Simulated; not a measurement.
# Ge2S8Sr2Y4, a composed functional: a self-consistent calculation at fixed positions

Program: an electronic-structure code (development build), plane waves with its own PAW datasets. The cell is a slab in vacuum. It was generated, and needn't be a real material.

## Input

Lengths are in Å, energies in eV and positions fractional. Keys for the starting density, mixing and convergence are left out.

```yaml
crystal:
  lattice:
    - [6.463815, 0.0, 0.0]
    - [2.539468, -5.801214, 0.0]
    - [0.0, 0.0, 18.238454]
  atoms:
    - { symbol: Ge, position: [0.623127, 0.539648, 0.042507] }
    - { symbol: Ge, position: [0.003173, 0.982226, 0.338366] }
    - { symbol: S, position: [0.807178, 0.183435, 0.224981] }
    - { symbol: S, position: [0.280696, 0.608077, 0.522572] }
    - { symbol: S, position: [0.61618, 0.193821, 0.02391] }
    - { symbol: S, position: [0.039513, 0.548795, 0.318325] }
    - { symbol: S, position: [0.965221, 0.509852, 0.061614] }
    - { symbol: S, position: [0.37551, 0.979675, 0.357385] }
    - { symbol: S, position: [0.391452, 0.719362, 0.154873] }
    - { symbol: S, position: [0.799816, 0.157238, 0.433304] }
    - { symbol: Sr, position: [0.265996, 0.260147, 0.169978] }
    - { symbol: Sr, position: [0.707726, 0.684815, 0.48171] }
    - { symbol: "Y", position: [0.980751, 0.885264, 0.108209] }
    - { symbol: "Y", position: [0.231657, 0.371831, 0.424587] }
    - { symbol: "Y", position: [0.667344, 0.62119, 0.267553] }
    - { symbol: "Y", position: [0.05325, 0.06702, 0.556105] }
kpoints:
  mp_grid: { grid: [3, 3, 1], shift: [0.0, 0.0, 0.0] }
magnetization:
  spin_polarized: false
scf:
  occupations: { method: fermi_dirac }
  lower_state_search: "off"
hamiltonian:
  pseudopotentials: { kind: paw }
  xc: { exchange: { b88: 0.33, slater: 0.67 }, correlation: lda }
basis:
  ecutwfc: 420
```

## Result

- Free energy: -37810.3040 eV per cell, -2363.1440 eV per atom (its zero depends on the PAW datasets)
- Energy extrapolated to zero smearing: -37810.1660 eV per cell
- Valence electrons: 140
- k-points at the start of the run: 5
- Spin: not polarised

Electrons near each atom are the smooth valence density's integral over a sphere (radii in Å: Ge 1.40, S 1.32, Sr 1.40, Y 1.40). The spheres may overlap, only waves up to 11 Å⁻¹ are summed, and the values aren't ionic charges.

| Atom | Electrons |
|---|---|
| Ge 1 | 13.05 |
| Ge 2 | 12.97 |
| S 3 | 5.36 |
| S 4 | 5.37 |
| S 5 | 5.30 |
| S 6 | 5.56 |
| S 7 | 5.49 |
| S 8 | 5.39 |
| S 9 | 5.44 |
| S 10 | 5.41 |
| Sr 11 | 8.00 |
| Sr 12 | 8.00 |
| Y 13 | 8.88 |
| Y 14 | 9.19 |
| Y 15 | 8.96 |
| Y 16 | 8.79 |

Long-wave Fourier components of the smooth valence density, as its integral over the cell times exp(-iG·r), in electrons:

| h k l | d, Å | Re | Im |
|---|---|---|---|
| 0 0 1 | 18.238 | -13.1 | -68.8 |
| 0 0 2 | 9.119 | 21.5 | -6.19 |
| 0 0 3 | 6.080 | 1.51 | -19.6 |
| 1 0 0 | 5.921 | 14.8 | 6.18 |
| 0 1 0 | 5.801 | -4.41 | 2.76 |
| 1 0 1 | 5.632 | -13.1 | 5.89 |
| 1 0 -1 | 5.632 | -19.1 | 22.5 |
| 0 1 1 | 5.528 | -11.7 | 1.62 |
| 0 1 -1 | 5.528 | -16.8 | 1.40 |
| 1 1 0 | 5.354 | 14.8 | -10.9 |
| 1 1 1 | 5.137 | -1.16 | -2.88 |
| 1 1 -1 | 5.137 | 6.18 | 2.98 |
| 1 0 2 | 4.966 | -3.83 | 9.75 |
| 1 0 -2 | 4.966 | -5.71 | 0.18 |

This state isn't known to be the ground state.
